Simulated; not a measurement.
# N2Te2Tm2, PBE +U: a self-consistent calculation at fixed positions

Program: an electronic-structure code (development build), plane waves with its own PAW datasets. The cell is a known structure type with other elements put in, at an estimated volume. It was generated, and needn't be a real material.

## Input

Lengths are in Å, energies in eV and positions fractional. Keys for the starting density, mixing and convergence are left out.

```yaml
crystal:
  lattice:
    - [3.973064, 0.0, 0.0]
    - [0.0, 3.973064, 0.0]
    - [0.0, 0.0, 7.702425]
  atoms:
    - { symbol: "N", position: [0.0, 0.0, 0.0] }
    - { symbol: "N", position: [0.5, 0.5, 0.0] }
    - { symbol: Te, position: [0.5, 0.0, 0.624] }
    - { symbol: Te, position: [0.0, 0.5, 0.376] }
    - { symbol: Tm, position: [0.5, 0.0, 0.165], spin: 2, spin_axis: [0.0, 0.0, 1.0] }
    - { symbol: Tm, position: [0.0, 0.5, 0.835], spin: -2, spin_axis: [0.0, 0.0, 1.0] }
kpoints:
  mp_grid: { grid: [5, 5, 3], shift: [0.0, 0.0, 0.5] }
magnetization:
  noncollinear: true
  spin_orbit: false
scf:
  occupations: { method: fermi_dirac, width: 0.0424 }
hamiltonian:
  pseudopotentials: { kind: paw }
  xc: pbe
  hubbard:
    projectors: all-electron-ortho-atomic
    sites: [{ species: Tm, l: f, u: 8.13, j: 0.81 }]
basis:
  ecutwfc: 420
```

## Result

- Free energy: -40552.6470 eV per cell, -6758.7745 eV per atom (its zero depends on the PAW datasets)
- Energy extrapolated to zero smearing: -40552.6247 eV per cell
- Valence electrons: 88
- k-points at the start of the run: 75 (the crystal's symmetry wasn't imposed)
- Spin: spinor wavefunctions
- Total spin moment of the cell: about (0.0, 0.0, 0.0) μB

Electrons near each atom are the smooth valence density's integral over a sphere (radii in Å: N 1.02, Te 1.40, Tm 1.40). The spheres may overlap, only waves up to 11 Å⁻¹ are summed, and the values aren't ionic charges. The spin moments are the program's own, under a smooth weight round each atom that overlaps its neighbours', so an atom can show some of a neighbour's spin and they needn't add up to the total.

| Atom | Electrons | Spin moment (x, y, z), μB |
|---|---|---|
| N 1 | 4.67 | 0.00, 0.00, 0.00 |
| N 2 | 4.67 | 0.00, 0.00, 0.00 |
| Te 3 | 14.04 | 0.00, 0.00, 0.00 |
| Te 4 | 14.04 | 0.00, 0.00, 0.00 |
| Tm 5 | 20.79 | 0.00, 0.00, 1.94 |
| Tm 6 | 20.79 | 0.00, 0.00, -1.94 |

Eigenvalues of the Hubbard occupation matrices (spin and orbital together):

- Tm 5 4f: 0.01 0.02 1.00 1.00 1.00 1.00 1.00 1.00 1.00 1.00 1.00 1.00 1.00 1.00
- Tm 6 4f: 0.01 0.02 1.00 1.00 1.00 1.00 1.00 1.00 1.00 1.00 1.00 1.00 1.00 1.00

Long-wave Fourier components of the smooth valence density, as its integral over the cell times exp(-iG·r), in electrons:

| h k l | d, Å | Re | Im |
|---|---|---|---|
| 0 0 1 | 7.702 | 10.6 | 0.00 |
| 0 0 2 | 3.851 | -8.58 | 0.00 |
| 0 1 1 | 3.531 | 0.00 | -14.2 |
| 0 1 -1 | 3.531 | 0.00 | 14.2 |
| 1 0 1 | 3.531 | 0.00 | 14.2 |
| 1 0 -1 | 3.531 | 0.00 | -14.2 |
| 1 1 0 | 2.809 | -41.0 | 0.00 |
| 1 -1 0 | 2.809 | -41.0 | 0.01 |
| 0 1 2 | 2.765 | 0.00 | -43.4 |
| 0 1 -2 | 2.765 | -0.01 | 43.4 |
| 1 0 2 | 2.765 | 0.00 | 43.4 |
| 1 0 -2 | 2.765 | -0.01 | -43.4 |
| 1 1 1 | 2.639 | 3.26 | 0.00 |
| 1 1 -1 | 2.639 | 3.26 | 0.00 |

This state isn't known to be the ground state. An open f shell has many self-consistent states, and a run often ends in a higher one.
